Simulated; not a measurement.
# Tm2CoAlC, PBE +U: a self-consistent calculation at fixed positions

Program: an electronic-structure code (development build), plane waves with its own PAW datasets. The cell is a crystal's, with a point defect. It was generated, and needn't be a real material.

## Input

Lengths are in Å, energies in eV and positions fractional. Keys for the starting density, mixing and convergence are left out.

```yaml
crystal:
  lattice:
    - [-2.031196, 2.979142, 4.253909]
    - [3.975079, 0.049531, -0.075323]
    - [2.104746, 3.081088, -4.290353]
  atoms:
    - { symbol: Tm, position: [0.187881, 0.696816, 0.814342], spin: 2.0 }
    - { symbol: Tm, position: [0.806223, 0.311636, 0.1925], spin: 2.0 }
    - { symbol: Co, position: [0.298526, 0.026073, 0.293091], spin: 3.0 }
    - { symbol: Al, position: [0.499242, 0.503177, 0.506934] }
    - { symbol: C, position: [0.003568, 0.000752, 0.999572] }
kpoints:
  mp_grid: { grid: [4, 5, 4], shift: [0.0, 0.0, 0.0] }
magnetization:
  spin_polarized: true
scf:
  occupations: { method: fermi_dirac }
hamiltonian:
  pseudopotentials: { kind: paw }
  xc: pbe
  hubbard:
    projectors: all-electron-ortho-atomic
    sites: [{ species: Tm, l: f, u_eff: 4.64 }]
basis:
  ecutwfc: 420
```

## Result

- Free energy: -31736.0954 eV per cell, -6347.2191 eV per atom (its zero depends on the PAW datasets)
- Energy extrapolated to zero smearing: -31736.0024 eV per cell
- Valence electrons: 70
- k-points at the start of the run: 42
- Spin: collinear
- Total spin moment of the cell: about 2.5 μB

Electrons near each atom are the smooth valence density's integral over a sphere (radii in Å: Tm 1.40, Co 1.39, Al 1.40, C 1.06). The spheres may overlap, only waves up to 11 Å⁻¹ are summed, and the values aren't ionic charges. The spin moments are the program's own, from other spheres that don't overlap.

| Atom | Electrons | Spin moment, μB |
|---|---|---|
| Tm 1 | 20.90 | 1.27 |
| Tm 2 | 20.91 | 1.25 |
| Co 3 | 17.17 | -0.02 |
| Al 4 | 2.10 | 0.00 |
| C 5 | 3.66 | 0.00 |

Long-wave Fourier components of the smooth valence density, as its integral over the cell times exp(-iG·r), in electrons:

| h k l | d, Å | Re | Im |
|---|---|---|---|
| 0 0 1 | 4.954 | 12.2 | -14.8 |
| 1 0 0 | 4.900 | 11.3 | -14.2 |
| 1 0 -1 | 4.232 | -7.82 | -1.59 |
| 1 -1 -1 | 3.649 | 2.27 | 0.77 |
| 0 1 0 | 3.545 | 3.25 | -1.91 |
| 0 1 1 | 3.359 | -35.7 | -10.5 |
| 1 -1 0 | 3.285 | -31.7 | -14.6 |
| 1 0 1 | 3.029 | 24.2 | 6.82 |
| 1 -1 -2 | 2.682 | 18.7 | 12.5 |
| 2 -1 -1 | 2.627 | 21.1 | -9.64 |
| 1 1 0 | 2.583 | 18.3 | -10.4 |
| 1 0 -2 | 2.569 | -26.9 | 9.35 |
| 0 1 -1 | 2.564 | 22.0 | 11.1 |
| 2 0 -1 | 2.546 | -27.8 | -12.2 |

A later search on this cell and these settings reached a lower state, so the state above isn't the ground state. An open f shell has many self-consistent states, and a run often ends in a higher one.
